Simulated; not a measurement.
# Sr4Cd2, PBEsol: a self-consistent calculation at fixed positions

Program: an electronic-structure code (development build), plane waves with its own PAW datasets. The cell is a known structure type with other elements put in, at an estimated volume. It was generated, and needn't be a real material.

## Input

Lengths are in Å, energies in eV and positions fractional. Keys for the starting density, mixing and convergence are left out.

```yaml
crystal:
  lattice:
    - [4.458857, 0.0, 0.0]
    - [2.229429, -8.846071, 0.0]
    - [0.0, 0.0, -4.421214]
  atoms:
    - { symbol: Sr, position: [0.441, 0.118, 0.75] }
    - { symbol: Sr, position: [0.559, 0.882, 0.25] }
    - { symbol: Cd, position: [0.106, 0.788, 0.75] }
    - { symbol: Cd, position: [0.894, 0.212, 0.25] }
    - { symbol: Sr, position: [0.75, 0.5, 0.75] }
    - { symbol: Sr, position: [0.25, 0.5, 0.25] }
kpoints:
  mp_grid: { grid: [4, 2, 4], shift: [0.5, 0.5, 0.0] }
magnetization:
  spin_polarized: false
scf:
  occupations: { method: fermi_dirac }
  lower_state_search: "off"
hamiltonian:
  pseudopotentials: { kind: paw }
  xc: pbesol
basis:
  ecutwfc: 420
```

## Result

- Free energy: -30335.9209 eV per cell, -5055.9868 eV per atom (its zero depends on the PAW datasets)
- Energy extrapolated to zero smearing: -30335.8279 eV per cell
- Valence electrons: 80
- k-points at the start of the run: 12
- Spin: not polarised

Electrons near each atom are the smooth valence density's integral over a sphere (radii in Å: Sr 1.40, Cd 1.40). The spheres may overlap, only waves up to 11 Å⁻¹ are summed, and the values aren't ionic charges.

| Atom | Electrons |
|---|---|
| Sr 1 | 8.14 |
| Sr 2 | 8.14 |
| Cd 3 | 18.82 |
| Cd 4 | 18.82 |
| Sr 5 | 8.20 |
| Sr 6 | 8.20 |

Long-wave Fourier components of the smooth valence density, as its integral over the cell times exp(-iG·r), in electrons:

| h k l | d, Å | Re | Im |
|---|---|---|---|
| 0 1 0 | 8.846 | 4.30 | 0.00 |
| 0 2 0 | 4.423 | -14.8 | 0.00 |
| 1 0 0 | 4.324 | 13.5 | 0.00 |
| 1 1 0 | 4.324 | 13.5 | 0.00 |
| 0 1 1 | 3.955 | -22.4 | 0.00 |
| 0 1 -1 | 3.955 | 22.4 | 0.00 |
| 1 2 0 | 3.557 | -17.1 | 0.00 |
| 1 -1 0 | 3.557 | -17.1 | 0.00 |
| 0 2 1 | 3.127 | -3.14 | 0.00 |
| 0 2 -1 | 3.127 | 3.14 | 0.00 |
| 1 0 1 | 3.091 | 11.0 | 0.00 |
| 1 0 -1 | 3.091 | -11.0 | 0.00 |
| 1 1 1 | 3.091 | -11.0 | 0.00 |
| 1 1 -1 | 3.091 | 11.0 | 0.00 |

This state isn't known to be the ground state.
